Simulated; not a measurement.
# K3PbI3Cl, r2SCAN: a self-consistent calculation at fixed positions

Program: an electronic-structure code (development build), plane waves with its own PAW datasets. The cell is a crystal's, with a point defect. It was generated, and needn't be a real material.

## Input

Lengths are in Å, energies in eV and positions fractional. Keys for the starting density, mixing and convergence are left out.

```yaml
crystal:
  lattice:
    - [7.194902, 0.03836, 0.076098]
    - [0.03836, 6.854693, 0.004201]
    - [0.076098, 0.004201, 7.178232]
  atoms:
    - { symbol: K, position: [0.006352, 0.998818, 0.011763] }
    - { symbol: Pb, position: [0.500892, 0.492096, 0.989053] }
    - { symbol: K, position: [0.492492, 0.995302, 0.509715] }
    - { symbol: K, position: [0.995869, 0.51235, 0.512657] }
    - { symbol: I, position: [0.995904, 0.503659, 0.993376] }
    - { symbol: I, position: [0.993354, 0.994779, 0.491514] }
    - { symbol: I, position: [0.494184, 0.002372, 0.006709] }
    - { symbol: Cl, position: [0.519699, 0.522095, 0.497022] }
kpoints:
  mp_grid: { grid: [3, 3, 3], shift: [0.5, 0.5, 0.5] }
magnetization:
  spin_polarized: false
scf:
  occupations: { method: gaussian, width: 0.0234 }
  lower_state_search: "off"
hamiltonian:
  pseudopotentials: { kind: paw }
  xc: r2scan
basis:
  ecutwfc: 500
```

## Result

- Free energy: -40226.6274 eV per cell, -5028.3284 eV per atom (its zero depends on the PAW datasets)
- Energy extrapolated to zero smearing: -40226.6259 eV per cell
- Valence electrons: 99
- k-points at the start of the run: 14
- Spin: not polarised

Electrons near each atom are the smooth valence density's integral over a sphere (radii in Å: K 1.40, Pb 1.40, I 1.40, Cl 1.28). The spheres may overlap, only waves up to 11 Å⁻¹ are summed, and the values aren't ionic charges.

| Atom | Electrons |
|---|---|
| K 1 | 7.81 |
| Pb 2 | 11.79 |
| K 3 | 7.79 |
| K 4 | 7.80 |
| I 5 | 15.10 |
| I 6 | 15.15 |
| I 7 | 15.10 |
| Cl 8 | 6.15 |

Long-wave Fourier components of the smooth valence density, as its integral over the cell times exp(-iG·r), in electrons:

| h k l | d, Å | Re | Im |
|---|---|---|---|
| 1 0 0 | 7.193 | 4.73 | 0.87 |
| 0 0 1 | 7.177 | 13.4 | 0.40 |
| 0 1 0 | 6.854 | 4.67 | 1.81 |
| 1 0 1 | 5.135 | -12.2 | -2.13 |
| 1 0 -1 | 5.028 | -12.1 | -0.93 |
| 1 1 0 | 4.990 | -4.60 | -0.71 |
| 0 1 1 | 4.960 | -12.1 | -5.52 |
| 0 1 -1 | 4.954 | -12.1 | 0.82 |
| 1 -1 0 | 4.936 | -4.34 | -2.92 |
| 1 1 1 | 4.127 | -14.5 | -1.03 |
| 1 -1 1 | 4.093 | -14.5 | -2.97 |
| 1 1 -1 | 4.067 | -14.3 | 1.88 |
| 1 -1 -1 | 4.041 | -14.5 | -0.05 |
| 2 0 0 | 3.597 | 65.2 | 1.63 |

This state isn't known to be the ground state.
